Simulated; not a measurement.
# Os2LuIn2, PBE0 with spin-orbit coupling: a self-consistent calculation at fixed positions

Program: an electronic-structure code (development build), plane waves with its own PAW datasets. The cell is a known structure type with other elements put in, at an estimated volume. It was generated, and needn't be a real material.

## Input

Lengths are in Å, energies in eV and positions fractional. Keys for the starting density, mixing and convergence are left out.

```yaml
crystal:
  lattice:
    - [0.0, 4.38106, 0.0]
    - [4.38106, 0.0, 0.0]
    - [2.19053, 2.19053, -5.090375]
  atoms:
    - { symbol: Os, position: [0.75, 0.25, 0.5] }
    - { symbol: Os, position: [0.25, 0.75, 0.5] }
    - { symbol: Lu, position: [0.0, 0.0, 0.0] }
    - { symbol: In, position: [0.375, 0.375, 0.25] }
    - { symbol: In, position: [0.625, 0.625, 0.75] }
kpoints:
  mp_grid: { grid: [3, 3, 2], shift: [0, 0, 0] }
magnetization:
  noncollinear: true
  spin_orbit: true
scf:
  occupations: { method: fermi_dirac }
hamiltonian:
  pseudopotentials: { kind: paw_fr }
  xc: pbe0
basis:
  ecutwfc: 420
```

## Result

The hybrid ran on the mesh above. Its free energy and density were then corrected to a 5×5×4 mesh, by adding the change that a PBE run showed between the two meshes.

- Free energy: -48710.4387 eV per cell, -9742.0877 eV per atom (its zero depends on the PAW datasets)
- Valence electrons: 83
- k-points at the start of the run: 8
- Spin: spinor wavefunctions, with every site's spin moment under 0.01 μB

Electrons near each atom are the smooth valence density's integral over a sphere (radii in Å: Os 1.40, Lu 1.40, In 1.40). The spheres may overlap, only waves up to 11 Å⁻¹ are summed, and the values aren't ionic charges.

| Atom | Electrons |
|---|---|
| Os 1 | 14.91 |
| Os 2 | 14.91 |
| Lu 3 | 22.65 |
| In 4 | 12.16 |
| In 5 | 12.16 |

Long-wave Fourier components of the smooth valence density, as its integral over the cell times exp(-iG·r), in electrons:

| h k l | d, Å | Re | Im |
|---|---|---|---|
| 0 0 1 | 5.090 | -4.83 | 0.00 |
| 0 1 0 | 4.024 | 6.47 | 0.00 |
| 0 1 1 | 4.024 | 6.47 | 0.00 |
| 1 0 0 | 4.024 | 6.47 | 0.00 |
| 1 0 1 | 4.024 | 6.47 | 0.00 |
| 1 1 1 | 3.098 | 14.2 | 0.00 |
| 1 -1 0 | 3.098 | 14.2 | 0.00 |
| 0 1 2 | 2.683 | 25.5 | 0.00 |
| 0 1 -1 | 2.683 | 25.5 | 0.00 |
| 1 0 2 | 2.683 | 25.5 | 0.00 |
| 1 0 -1 | 2.683 | 25.5 | 0.00 |
| 1 1 0 | 2.646 | 31.5 | 0.00 |
| 1 1 2 | 2.646 | 31.5 | 0.00 |
| 1 -1 1 | 2.646 | 31.5 | 0.00 |

A later search on this cell and these settings reached a state 25 meV per atom lower, so the state above isn't the ground state.
